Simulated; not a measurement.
# Nd3In3Mg3, PBE: a self-consistent calculation at fixed positions

Program: an electronic-structure code (development build), plane waves with its own PAW datasets. The cell is a known structure type with other elements put in, at an estimated volume. It was generated, and needn't be a real material.

## Input

Lengths are in Å, energies in eV and positions fractional. Keys for the starting density, mixing and convergence are left out.

```yaml
crystal:
  lattice:
    - [3.7909053, 6.56603987, 0.0]
    - [-3.7909053, 6.56603987, 0.0]
    - [0.0, 0.0, 4.68373299]
  atoms:
    - { symbol: Nd, position: [0.56823, 0.43177, 0.0] }
    - { symbol: Nd, position: [0.43177, 0.0, 0.0] }
    - { symbol: Nd, position: [0.0, 0.56823, 0.0] }
    - { symbol: In, position: [0.0, 0.0, 0.0] }
    - { symbol: Mg, position: [0.2428, 0.7572, 0.5] }
    - { symbol: Mg, position: [0.7572, 0.0, 0.5] }
    - { symbol: Mg, position: [0.0, 0.2428, 0.5] }
    - { symbol: In, position: [0.3333, 0.3334, 0.5] }
    - { symbol: In, position: [0.6667, 0.6666, 0.5] }
kpoints:
  mp_grid: { grid: [3, 3, 4], shift: [0.0, 0.0, 0.0] }
magnetization:
  spin_polarized: true
scf:
  occupations: { method: gaussian, width: 0.0794 }
hamiltonian:
  pseudopotentials: { kind: paw }
  xc: pbe
basis:
  ecutwfc: 420
```

## Result

- Free energy: -44561.0601 eV per cell, -4951.2289 eV per atom (its zero depends on the PAW datasets)
- Energy extrapolated to zero smearing: -44561.0476 eV per cell
- Valence electrons: 111
- k-points at the start of the run: 19 (the crystal's symmetry wasn't imposed)
- Spin: collinear
- Total spin moment of the cell: about 3.3 μB

Electrons near each atom are the smooth valence density's integral over a sphere (radii in Å: Nd 1.40, In 1.40, Mg 1.40). The spheres may overlap, only waves up to 11 Å⁻¹ are summed, and the values aren't ionic charges. The spin moments are the program's own, from other spheres that don't overlap.

| Atom | Electrons | Spin moment, μB |
|---|---|---|
| Nd 1 | 11.53 | -3.35 |
| Nd 2 | 11.53 | 3.31 |
| Nd 3 | 11.53 | 3.31 |
| In 4 | 11.60 | -0.01 |
| Mg 5 | 8.97 | -0.01 |
| Mg 6 | 8.97 | 0.00 |
| Mg 7 | 8.97 | 0.00 |
| In 8 | 11.66 | -0.01 |
| In 9 | 11.66 | -0.01 |

Long-wave Fourier components of the smooth valence density, as its integral over the cell times exp(-iG·r), in electrons:

| h k l | d, Å | Re | Im |
|---|---|---|---|
| 0 1 0 | 6.566 | 0.33 | 0.00 |
| 1 0 0 | 6.566 | 0.34 | 0.00 |
| 1 1 0 | 6.566 | 0.33 | 0.00 |
| 0 0 1 | 4.684 | -5.79 | 0.00 |
| 1 0 1 | 3.813 | 2.79 | 0.00 |
| 1 0 -1 | 3.813 | 2.79 | 0.00 |
| 0 1 1 | 3.813 | 2.80 | 0.00 |
| 0 1 -1 | 3.813 | 2.80 | 0.00 |
| 1 1 1 | 3.813 | 2.78 | 0.00 |
| 1 1 -1 | 3.813 | 2.79 | 0.00 |
| 1 -1 0 | 3.791 | 10.5 | 1.62 |
| 2 1 0 | 3.791 | 10.5 | -1.61 |
| 1 2 0 | 3.791 | 10.5 | 1.61 |
| 0 2 0 | 3.283 | 9.40 | 0.01 |

This state isn't known to be the ground state. An open f shell has many self-consistent states, and a run often ends in a higher one.
